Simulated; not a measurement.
# Co2TaGa, PBE: a self-consistent calculation at fixed positions

Program: an electronic-structure code (development build), plane waves with its own PAW datasets. The cell is strained, with displaced atoms. It was generated, and needn't be a real material.

## Input

Lengths are in Å, energies in eV and positions fractional. Keys for the starting density, mixing and convergence are left out.

```yaml
crystal:
  lattice:
    - [0.005128, 2.944082, 2.831701]
    - [2.980495, -0.083088, 2.919917]
    - [2.905916, 2.957719, -0.008509]
  atoms:
    - { symbol: Co, position: [0.262284, 0.266533, 0.175177] }
    - { symbol: Co, position: [0.650319, 0.806865, 0.694614] }
    - { symbol: Ta, position: [0.501797, 0.521322, 0.436584] }
    - { symbol: Ga, position: [0.077625, 0.961807, 0.961184] }
kpoints:
  mp_grid: { grid: [5, 5, 5], shift: [0.5, 0.5, 0.0] }
magnetization:
  spin_polarized: false
scf:
  occupations: { method: fermi_dirac }
  lower_state_search: "off"
hamiltonian:
  pseudopotentials: { kind: paw }
  xc: pbe
basis:
  ecutwfc: 420
```

## Result

- Free energy: -23966.8397 eV per cell, -5991.7099 eV per atom (its zero depends on the PAW datasets)
- Energy extrapolated to zero smearing: -23966.7765 eV per cell
- Valence electrons: 60
- k-points at the start of the run: 63
- Spin: not polarised

Electrons near each atom are the smooth valence density's integral over a sphere (radii in Å: Co 1.39, Ta 1.40, Ga 1.40). The spheres may overlap, only waves up to 11 Å⁻¹ are summed, and the values aren't ionic charges.

| Atom | Electrons |
|---|---|
| Co 1 | 17.23 |
| Co 2 | 17.64 |
| Ta 3 | 11.54 |
| Ga 4 | 13.11 |

Long-wave Fourier components of the smooth valence density, as the integral over the cell of the density times exp(-iG·r), in electrons:

| h k l | d, Å | Re | Im |
|---|---|---|---|
| 0 1 0 | 3.486 | 5.27 | 2.59 |
| 0 0 1 | 3.370 | 4.04 | 0.12 |
| 1 1 1 | 3.358 | 6.42 | 0.02 |
| 1 0 0 | 3.347 | -7.82 | -6.95 |
| 1 0 1 | 2.991 | -3.86 | -15.1 |
| 0 1 1 | 2.939 | -10.1 | 1.53 |
| 1 1 0 | 2.878 | -9.35 | -4.21 |
| 1 -1 0 | 2.120 | 24.8 | 4.33 |
| 0 1 -1 | 2.108 | 26.5 | -13.9 |
| 1 2 1 | 2.084 | 29.9 | 6.48 |
| 1 1 2 | 2.073 | 22.5 | 18.8 |
| 2 1 1 | 2.041 | 22.2 | 8.81 |
| 1 0 -1 | 2.029 | 26.0 | -8.42 |
| 1 -1 1 | 1.827 | -1.13 | -10.1 |

This state isn't known to be the ground state. Spin polarisation was switched off, and a magnetic state may lie much lower.
